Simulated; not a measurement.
# Pt3Hf, r2SCAN: a self-consistent calculation at fixed positions

Program: an electronic-structure code (development build), plane waves with its own PAW datasets. The cell is a known structure type with other elements put in, then strained and with its atoms displaced. It was generated, and needn't be a real material.

## Input

Lengths are in Å, energies in eV and positions fractional. Keys for the starting density, mixing and convergence are left out.

```yaml
crystal:
  lattice:
    - [4.127172, 0.074939, -0.004349]
    - [0.074939, 3.946606, 0.012664]
    - [-0.004349, 0.012664, 4.025936]
  atoms:
    - { symbol: Pt, position: [0.985564, 0.47356, 0.44632] }
    - { symbol: Pt, position: [0.543971, 0.024821, 0.516928] }
    - { symbol: Pt, position: [0.542411, 0.559826, 0.019881] }
    - { symbol: Hf, position: [0.985588, 0.983095, 0.089111] }
kpoints:
  mp_grid: { grid: [5, 5, 5], shift: [0.0, 0.5, 0.0] }
magnetization:
  spin_polarized: false
scf:
  occupations: { method: fermi_dirac }
  lower_state_search: "off"
hamiltonian:
  pseudopotentials: { kind: paw }
  xc: r2scan
basis:
  ecutwfc: 500
```

## Result

- Free energy: -53345.9093 eV per cell, -13336.4773 eV per atom (its zero depends on the PAW datasets)
- Energy extrapolated to zero smearing: -53345.9026 eV per cell
- Valence electrons: 80
- k-points at the start of the run: 63
- Spin: not polarised

Electrons near each atom are the smooth valence density's integral over a sphere (radii in Å: Pt 1.40, Hf 1.40). The spheres may overlap, only waves up to 11 Å⁻¹ are summed, and the values aren't ionic charges.

| Atom | Electrons |
|---|---|
| Pt 1 | 17.42 |
| Pt 2 | 17.25 |
| Pt 3 | 17.27 |
| Hf 4 | 24.46 |

Long-wave Fourier components of the smooth valence density, as its integral over the cell times exp(-iG·r), in electrons:

| h k l | d, Å | Re | Im |
|---|---|---|---|
| 1 0 0 | 4.125 | 7.75 | 10.5 |
| 0 0 1 | 4.026 | 4.50 | -15.6 |
| 0 1 0 | 3.945 | 7.69 | 2.79 |
| 1 1 0 | 2.905 | 5.30 | -1.22 |
| 1 0 -1 | 2.885 | 3.26 | 12.7 |
| 1 0 1 | 2.878 | 5.59 | -12.0 |
| 0 1 1 | 2.827 | 5.02 | 5.26 |
| 0 1 -1 | 2.808 | 3.01 | 11.6 |
| 1 -1 0 | 2.799 | 6.43 | 2.93 |
| 1 1 1 | 2.359 | 33.2 | -10.4 |
| 1 1 -1 | 2.352 | 33.5 | 2.46 |
| 1 -1 -1 | 2.305 | 35.1 | 5.80 |
| 1 -1 1 | 2.292 | 35.1 | -7.48 |
| 2 0 0 | 2.062 | 30.5 | -3.47 |

This state isn't known to be the ground state.
